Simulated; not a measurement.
# C2Nd, PBE: a self-consistent calculation at fixed positions

Program: an electronic-structure code (development build), plane waves with its own PAW datasets. The cell matches entry 1528323 of the Crystallography Open Database, at 1.047 times its volume per atom.

## Input

Lengths are in Å, energies in eV and positions fractional. Keys for the starting density, mixing and convergence are left out.

```yaml
crystal:
  lattice:
    - [0.0, 3.878476, 0.0]
    - [3.878476, 0.0, 0.0]
    - [1.939238, 1.939238, -3.243908]
  atoms:
    - { symbol: C, position: [0.399, 0.399, 0.202] }
    - { symbol: C, position: [0.601, 0.601, 0.798] }
    - { symbol: Nd, position: [0.0, 0.0, 0.0] }
kpoints:
  mp_grid: { grid: [5, 5, 6], shift: [0.5, 0.5, 0.0] }
magnetization:
  spin_polarized: false
scf:
  occupations: { method: fermi_dirac }
  lower_state_search: "off"
hamiltonian:
  pseudopotentials: { kind: paw }
  xc: pbe
basis:
  ecutwfc: 420
```

## Result

- Free energy: -7831.8269 eV per cell, -2610.6090 eV per atom (its zero depends on the PAW datasets)
- Energy extrapolated to zero smearing: -7831.5613 eV per cell
- Valence electrons: 22
- k-points at the start of the run: 48
- Spin: not polarised

Electrons near each atom are the smooth valence density's integral over a sphere (radii in Å: C 1.06, Nd 1.40). The spheres may overlap, only waves up to 11 Å⁻¹ are summed, and the values aren't ionic charges.

| Atom | Electrons |
|---|---|
| C 1 | 4.14 |
| C 2 | 4.14 |
| Nd 3 | 11.46 |

Long-wave Fourier components of the smooth valence density, as its integral over the cell times exp(-iG·r), in electrons:

| h k l | d, Å | Re | Im |
|---|---|---|---|
| 0 1 0 | 3.329 | 3.18 | 0.00 |
| 0 1 1 | 3.329 | 3.18 | 0.00 |
| 1 0 0 | 3.329 | 3.18 | 0.00 |
| 1 0 1 | 3.329 | 3.18 | 0.00 |
| 0 0 1 | 3.244 | 8.42 | 0.00 |
| 1 1 1 | 2.743 | 10.1 | 0.00 |
| 1 -1 0 | 2.743 | 10.1 | 0.00 |
| 1 1 0 | 2.094 | 4.33 | 0.00 |
| 1 1 2 | 2.094 | 4.33 | 0.00 |
| 1 -1 1 | 2.094 | 4.33 | 0.00 |
| 1 -1 -1 | 2.094 | 4.33 | 0.00 |
| 0 2 1 | 1.939 | 5.17 | 0.00 |
| 2 0 1 | 1.939 | 5.17 | 0.00 |
| 0 1 2 | 1.889 | 3.31 | 0.00 |

This state isn't known to be the ground state.
